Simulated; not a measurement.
# O3PrCr, PBE: a self-consistent calculation at fixed positions

Program: an electronic-structure code (development build), plane waves with its own PAW datasets. The cell is strained, with displaced atoms. It was generated, and needn't be a real material.

## Input

Lengths are in Å, energies in eV and positions fractional. Keys for the starting density, mixing and convergence are left out.

```yaml
crystal:
  lattice:
    - [4.057841, 0.008872, -0.02937]
    - [0.008872, 3.855408, 0.019224]
    - [-0.02937, 0.019224, 3.993135]
  atoms:
    - { symbol: O, position: [0.527516, 0.533329, 0.036125] }
    - { symbol: O, position: [0.023452, 0.488747, 0.480251] }
    - { symbol: O, position: [0.491936, 0.011539, 0.535708] }
    - { symbol: Pr, position: [0.97851, 0.00874, 0.024019] }
    - { symbol: Cr, position: [0.45107, 0.493677, 0.538864] }
kpoints:
  mp_grid: { grid: [5, 5, 5], shift: [0.5, 0.5, 0.5] }
magnetization:
  spin_polarized: false
scf:
  occupations: { method: fermi_dirac }
  lower_state_search: "off"
hamiltonian:
  pseudopotentials: { kind: paw }
  xc: pbe
basis:
  ecutwfc: 420
```

## Result

- Free energy: -12018.1516 eV per cell, -2403.6303 eV per atom (its zero depends on the PAW datasets)
- Energy extrapolated to zero smearing: -12017.8715 eV per cell
- Valence electrons: 45
- k-points at the start of the run: 63
- Spin: not polarised

Electrons near each atom are the smooth valence density's integral over a sphere (radii in Å: O 0.95, Pr 1.40, Cr 1.40). The spheres may overlap, only waves up to 11 Å⁻¹ are summed, and the values aren't ionic charges.

| Atom | Electrons |
|---|---|
| O 1 | 5.64 |
| O 2 | 5.71 |
| O 3 | 5.68 |
| Pr 4 | 10.29 |
| Cr 5 | 14.53 |

Long-wave Fourier components of the smooth valence density, as the integral over the cell of the density times exp(-iG·r), in electrons:

| h k l | d, Å | Re | Im |
|---|---|---|---|
| 1 0 0 | 4.058 | -7.80 | -2.37 |
| 0 0 1 | 3.993 | -7.94 | 0.80 |
| 0 1 0 | 3.855 | -8.14 | -0.51 |
| 1 0 -1 | 2.867 | 8.36 | 8.39 |
| 1 0 1 | 2.825 | 10.0 | 1.54 |
| 1 1 0 | 2.801 | 8.83 | 2.27 |
| 1 -1 0 | 2.788 | 9.36 | 3.88 |
| 0 1 1 | 2.787 | 9.85 | 1.08 |
| 0 1 -1 | 2.760 | 9.17 | 2.00 |
| 1 -1 -1 | 2.305 | 7.00 | -1.62 |
| 1 1 -1 | 2.296 | 7.74 | -4.03 |
| 1 1 1 | 2.290 | 5.93 | -3.81 |
| 1 -1 1 | 2.268 | 6.44 | -1.41 |
| 2 0 0 | 2.029 | 16.8 | 2.94 |

This state isn't known to be the ground state. Spin polarisation was switched off, and a magnetic state may lie much lower.
